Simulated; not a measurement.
# Cu2O3FRb2, PBE: a self-consistent calculation at fixed positions

Program: an electronic-structure code (development build), plane waves with its own PAW datasets. The cell is a crystal's, with a point defect. It was generated, and needn't be a real material.

## Input

Lengths are in Å, energies in eV and positions fractional. Keys for the starting density, mixing and convergence are left out.

```yaml
crystal:
  lattice:
    - [5.04006, 0.093675, 0.019772]
    - [2.40225, -6.011796, 0.11664]
    - [-0.022461, 0.096451, -5.586917]
  atoms:
    - { symbol: Cu, position: [0.980205, 0.996307, 0.735664] }
    - { symbol: Cu, position: [0.993647, 0.011085, 0.251115] }
    - { symbol: O, position: [0.092127, 0.79889, 0.004208] }
    - { symbol: O, position: [0.87502, 0.217917, 0.486632] }
    - { symbol: F, position: [0.894068, 0.210619, 0.021319] }
    - { symbol: O, position: [0.113906, 0.788675, 0.497348] }
    - { symbol: Rb, position: [0.324035, 0.390808, 0.779895] }
    - { symbol: Rb, position: [0.696168, 0.607229, 0.262106] }
kpoints:
  mp_grid: { grid: [4, 3, 3], shift: [0.0, 0.5, 0.5] }
magnetization:
  spin_polarized: false
scf:
  occupations: { method: gaussian, width: 0.2438 }
  lower_state_search: "off"
hamiltonian:
  pseudopotentials: { kind: paw }
  xc: pbe
total_charge: 1
basis:
  ecutwfc: 420
```

## Result

- Free energy: -22298.4696 eV per cell, -2787.3087 eV per atom (its zero depends on the PAW datasets)
- Energy extrapolated to zero smearing: -22298.4203 eV per cell
- Valence electrons: 80
- k-points at the start of the run: 19
- Spin: not polarised

Electrons near each atom are the smooth valence density's integral over a sphere (radii in Å: Cu 1.40, O 0.95, F 0.96, Rb 1.40). The spheres may overlap, only waves up to 11 Å⁻¹ are summed, and the values aren't ionic charges.

| Atom | Electrons |
|---|---|
| Cu 1 | 19.00 |
| Cu 2 | 19.63 |
| O 3 | 5.51 |
| O 4 | 5.55 |
| F 5 | 6.71 |
| O 6 | 5.50 |
| Rb 7 | 7.43 |
| Rb 8 | 7.44 |

Long-wave Fourier components of the smooth valence density, as its integral over the cell times exp(-iG·r), in electrons:

| h k l | d, Å | Re | Im |
|---|---|---|---|
| 0 1 0 | 6.053 | 29.5 | -1.88 |
| 0 0 1 | 5.584 | -0.04 | -1.77 |
| 1 0 0 | 4.715 | 45.7 | 4.30 |
| 1 1 0 | 4.589 | 47.5 | 1.76 |
| 0 1 -1 | 4.178 | -6.02 | -1.59 |
| 0 1 1 | 4.034 | 3.27 | -2.02 |
| 1 0 1 | 3.612 | 8.50 | -2.55 |
| 1 0 -1 | 3.593 | -8.94 | 1.04 |
| 1 1 -1 | 3.583 | 11.8 | 1.30 |
| 1 1 1 | 3.509 | -14.0 | -0.25 |
| 1 -1 0 | 3.210 | 29.1 | 2.96 |
| 1 2 0 | 3.092 | 28.7 | -0.19 |
| 0 2 0 | 3.026 | 13.7 | -0.94 |
| 1 -1 1 | 2.810 | -2.62 | 1.92 |

This state isn't known to be the ground state.
